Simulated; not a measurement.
# Rh2O2K2, PBE: a self-consistent calculation at fixed positions

Program: an electronic-structure code (development build), plane waves with its own PAW datasets. The cell is a known structure type with other elements put in, then strained and with its atoms displaced. It was generated, and needn't be a real material.

## Input

Lengths are in Å, energies in eV and positions fractional. Keys for the starting density, mixing and convergence are left out.

```yaml
crystal:
  lattice:
    - [3.580288, -0.045117, -0.021986]
    - [-0.045117, 3.602205, 0.023556]
    - [-0.048417, 0.051875, 8.143861]
  atoms:
    - { symbol: Rh, position: [0.993192, 0.490393, 0.131183], spin: 1, spin_axis: [-0.80151, -0.53444, 0.26823] }
    - { symbol: Rh, position: [0.478165, 0.96492, 0.851634], spin: 1, spin_axis: [-0.74443, -0.4915, 0.45195] }
    - { symbol: O, position: [0.009326, 0.004561, 0.99071] }
    - { symbol: O, position: [0.461694, 0.532118, 0.001541] }
    - { symbol: K, position: [0.026126, 0.464497, 0.659935] }
    - { symbol: K, position: [0.486874, 0.035003, 0.334998] }
kpoints:
  mp_grid: { grid: [5, 5, 3], shift: [0.5, 0.0, 0.5] }
magnetization:
  noncollinear: true
  spin_orbit: false
scf:
  occupations: { method: fermi_dirac }
hamiltonian:
  pseudopotentials: { kind: paw }
  xc: pbe
basis:
  ecutwfc: 420
```

## Result

- Free energy: -17009.2267 eV per cell, -2834.8711 eV per atom (its zero depends on the PAW datasets)
- Energy extrapolated to zero smearing: -17009.1365 eV per cell
- Valence electrons: 64
- k-points at the start of the run: 38
- Spin: spinor wavefunctions, with every site's spin moment under 0.01 μB

Electrons near each atom are the smooth valence density's integral over a sphere (radii in Å: Rh 1.40, O 0.95, K 1.40). The spheres may overlap, only waves up to 11 Å⁻¹ are summed, and the values aren't ionic charges.

| Atom | Electrons |
|---|---|
| Rh 1 | 16.30 |
| Rh 2 | 16.33 |
| O 3 | 5.58 |
| O 4 | 5.62 |
| K 5 | 7.99 |
| K 6 | 7.97 |

Long-wave Fourier components of the smooth valence density, as its integral over the cell times exp(-iG·r), in electrons:

| h k l | d, Å | Re | Im |
|---|---|---|---|
| 0 0 1 | 8.143 | 23.3 | 1.25 |
| 0 0 2 | 4.072 | -0.67 | -0.23 |
| 0 1 0 | 3.601 | -0.15 | 0.23 |
| 1 0 0 | 3.579 | 0.17 | -4.02 |
| 0 1 1 | 3.309 | -3.44 | 11.8 |
| 1 0 -1 | 3.291 | -0.99 | 6.92 |
| 0 1 -1 | 3.278 | 1.68 | -5.71 |
| 1 0 1 | 3.263 | 2.98 | -9.39 |
| 0 1 2 | 2.715 | -4.80 | 28.2 |
| 0 0 3 | 2.714 | 0.50 | -1.68 |
| 1 0 -2 | 2.704 | 1.01 | 26.1 |
| 0 1 -2 | 2.681 | 0.42 | -26.0 |
| 1 0 2 | 2.672 | 3.68 | -26.3 |
| 1 -1 0 | 2.571 | -19.2 | 2.89 |

This state isn't known to be the ground state.
